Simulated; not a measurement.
# TeEr2, a composed functional: a self-consistent calculation at fixed positions

Program: an electronic-structure code (development build), plane waves with its own PAW datasets. The cell is a known structure type with other elements put in, at an estimated volume. It was generated, and needn't be a real material.

## Input

Lengths are in Å, energies in eV and positions fractional. Keys for the starting density, mixing and convergence are left out.

```yaml
crystal:
  lattice:
    - [0.0, 3.75009222, 3.75009222]
    - [3.75009222, 0.0, 3.75009222]
    - [3.75009222, 3.75009222, 0.0]
  atoms:
    - { symbol: Te, position: [0.0, 0.0, 0.0], spin: 0.0 }
    - { symbol: Er, position: [0.25, 0.25, 0.25], spin: 3.0 }
    - { symbol: Er, position: [0.75, 0.75, 0.75], spin: -3.0 }
kpoints:
  mp_grid: { grid: [4, 4, 4], shift: [0, 0, 0] }
magnetization:
  spin_polarized: true
scf:
  occupations: { method: fermi_dirac }
hamiltonian:
  pseudopotentials: { kind: paw }
  xc: { exchange: pbesol, correlation: pbesol, exx: { coeff: 0.183 } }
basis:
  ecutwfc: 420
```

## Result

- Free energy: -30911.3665 eV per cell, -10303.7888 eV per atom (its zero depends on the PAW datasets)
- Energy extrapolated to zero smearing: -30911.3577 eV per cell
- Valence electrons: 60
- k-points at the start of the run: 8
- Spin: collinear
- Total spin moment of the cell: about 0.0 μB

Electrons near each atom are the smooth valence density's integral over a sphere (radii in Å: Te 1.40, Er 1.40). The spheres may overlap, only waves up to 11 Å⁻¹ are summed, and the values aren't ionic charges. The spin moments are the program's own, from other spheres that don't overlap.

| Atom | Electrons | Spin moment, μB |
|---|---|---|
| Te 1 | 14.21 | 0.00 |
| Er 2 | 19.99 | 2.07 |
| Er 3 | 19.99 | -2.07 |

Long-wave Fourier components of the smooth valence density, as its integral over the cell times exp(-iG·r), in electrons:

| h k l | d, Å | Re | Im |
|---|---|---|---|
| 0 1 0 | 4.330 | 12.0 | 0.01 |
| 1 0 0 | 4.330 | 12.0 | 0.00 |
| 1 1 1 | 4.330 | 12.0 | 0.00 |
| 0 0 1 | 4.330 | 12.0 | 0.00 |
| 1 1 0 | 3.750 | -21.6 | 0.00 |
| 0 1 1 | 3.750 | -21.6 | 0.00 |
| 1 0 1 | 3.750 | -21.7 | 0.00 |
| 1 -1 0 | 2.652 | 35.4 | 0.00 |
| 0 1 -1 | 2.652 | 35.4 | 0.00 |
| 1 0 -1 | 2.652 | 35.4 | 0.00 |
| 1 2 1 | 2.652 | 35.3 | 0.00 |
| 2 1 1 | 2.652 | 35.4 | 0.00 |
| 1 1 2 | 2.652 | 35.4 | 0.00 |
| 0 2 1 | 2.261 | 6.90 | 0.00 |

This state isn't known to be the ground state. An open f shell has many self-consistent states, and a run often ends in a higher one.
